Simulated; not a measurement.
# HS, r2SCAN: a self-consistent calculation at fixed positions

Program: an electronic-structure code (development build), plane waves with its own PAW datasets. The system is an isolated atom, molecule or cluster in a periodic box.

## Input

Lengths are in Å, energies in eV and positions fractional. Keys for the starting density, mixing and convergence are left out.

```yaml
crystal:
  lattice:
    - [10.392211, 0.0, 0.0]
    - [0.0, 8.389655, 0.0]
    - [0.0, 0.0, 9.779513]
  atoms:
    - { symbol: H, position: [0.42388211, 0.512758147, 0.452115411], spin: 1.0 }
    - { symbol: S, position: [0.57611789, 0.487241853, 0.547884589], spin: 0.0 }
kpoints:
  mp_grid: { grid: [1, 1, 1], shift: [0.0, 0.0, 0.0] }
magnetization:
  spin_polarized: true
scf:
  occupations: { method: fermi_dirac }
hamiltonian:
  pseudopotentials: { kind: paw }
  xc: r2scan
basis:
  ecutwfc: 500
```

## Result

- Free energy: -918.7674 eV per cell, -459.3837 eV per atom (its zero depends on the PAW datasets)
- Energy extrapolated to zero smearing: -918.7658 eV per cell
- Valence electrons: 7
- k-points at the start of the run: 1
- Spin: collinear
- Total spin moment of the cell: about -1.0 μB

Electrons near each atom are the smooth valence density's integral over a sphere (radii in Å: H 0.66, S 1.32). The spheres may overlap, only waves up to 11 Å⁻¹ are summed, and the values aren't ionic charges. The spin moments are the program's own, from other spheres that don't overlap.

| Atom | Electrons | Spin moment, μB |
|---|---|---|
| H 1 | 0.47 | 0.06 |
| S 2 | 4.82 | -0.38 |

Long-wave Fourier components of the smooth valence density, as its integral over the cell times exp(-iG·r), in electrons:

| h k l | d, Å | Re | Im |
|---|---|---|---|
| 1 0 0 | 10.392 | -5.81 | 2.19 |
| 0 0 1 | 9.780 | -6.14 | 1.39 |
| 0 1 0 | 8.390 | -6.28 | -0.37 |
| 1 0 1 | 7.122 | 4.36 | -3.08 |
| 1 0 -1 | 7.122 | 5.82 | -0.75 |
| 1 1 0 | 6.528 | 5.39 | -1.63 |
| 1 -1 0 | 6.528 | 5.04 | -2.26 |
| 0 1 1 | 6.368 | 5.71 | -0.93 |
| 0 1 -1 | 6.368 | 5.32 | 1.53 |
| 1 1 1 | 5.429 | -4.24 | 2.52 |
| 1 1 -1 | 5.429 | -5.22 | 0.36 |
| 1 -1 1 | 5.429 | -3.61 | 2.93 |
| 1 -1 -1 | 5.429 | -5.25 | 0.99 |
| 2 0 0 | 5.196 | 3.11 | -3.05 |

This state isn't known to be the ground state.
